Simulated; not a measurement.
# Cd8Ba2, r2SCAN: a self-consistent calculation at fixed positions

Program: an electronic-structure code (development build), plane waves with its own PAW datasets. The cell is a known structure type with other elements put in, then strained and with its atoms displaced. It was generated, and needn't be a real material.

## Input

Lengths are in Å, energies in eV and positions fractional. Keys for the starting density, mixing and convergence are left out.

```yaml
crystal:
  lattice:
    - [-0.077603, 5.118255, -0.037684]
    - [6.130032, -2.649101, 0.154826]
    - [-1.865706, 2.648812, -9.26832]
  atoms:
    - { symbol: Cd, position: [0.401664, 0.249382, 0.427712] }
    - { symbol: Cd, position: [0.54842, 0.740467, 0.558317] }
    - { symbol: Cd, position: [0.176211, 0.256889, 0.958458] }
    - { symbol: Cd, position: [0.848001, 0.719609, 0.045591] }
    - { symbol: Cd, position: [0.094698, 0.918395, 0.672148] }
    - { symbol: Cd, position: [0.882339, 0.067713, 0.29764] }
    - { symbol: Cd, position: [0.546715, 0.216003, 0.10384] }
    - { symbol: Cd, position: [0.462991, 0.795472, 0.87759] }
    - { symbol: Ba, position: [0.179837, 0.660368, 0.301636] }
    - { symbol: Ba, position: [0.854472, 0.375596, 0.703117] }
kpoints:
  mp_grid: { grid: [4, 3, 2], shift: [0.0, 0.5, 0.5] }
magnetization:
  spin_polarized: false
scf:
  occupations: { method: fermi_dirac }
  lower_state_search: "off"
hamiltonian:
  pseudopotentials: { kind: paw }
  xc: r2scan
basis:
  ecutwfc: 500
```

## Result

- Free energy: -78076.6590 eV per cell, -7807.6659 eV per atom (its zero depends on the PAW datasets)
- Energy extrapolated to zero smearing: -78076.5638 eV per cell
- Valence electrons: 180
- k-points at the start of the run: 12
- Spin: not polarised

Electrons near each atom are the smooth valence density's integral over a sphere (radii in Å: Cd 1.40, Ba 1.40). The spheres may overlap, only waves up to 11 Å⁻¹ are summed, and the values aren't ionic charges.

| Atom | Electrons |
|---|---|
| Cd 1 | 18.75 |
| Cd 2 | 18.78 |
| Cd 3 | 18.70 |
| Cd 4 | 18.71 |
| Cd 5 | 18.75 |
| Cd 6 | 18.75 |
| Cd 7 | 18.71 |
| Cd 8 | 18.68 |
| Ba 9 | 7.37 |
| Ba 10 | 7.36 |

Long-wave Fourier components of the smooth valence density, as its integral over the cell times exp(-iG·r), in electrons:

| h k l | d, Å | Re | Im |
|---|---|---|---|
| 0 0 1 | 9.206 | 10.7 | -1.63 |
| 0 1 0 | 5.948 | 26.5 | 1.77 |
| 0 1 -1 | 5.572 | 25.2 | -3.45 |
| 1 -1 1 | 4.709 | -9.95 | -6.93 |
| 0 0 2 | 4.603 | 23.3 | -2.27 |
| 1 0 0 | 4.593 | -12.3 | -3.78 |
| 0 1 1 | 4.568 | -36.0 | -5.88 |
| 1 -1 0 | 4.490 | 27.4 | -1.71 |
| 1 0 1 | 4.438 | 23.8 | 4.47 |
| 0 1 -2 | 4.091 | -31.9 | -1.88 |
| 1 -1 2 | 3.947 | -9.82 | -5.69 |
| 1 0 -1 | 3.845 | -9.70 | 5.48 |
| 1 -1 -1 | 3.587 | 2.77 | -2.27 |
| 1 0 2 | 3.587 | -6.61 | -12.3 |

This state isn't known to be the ground state.
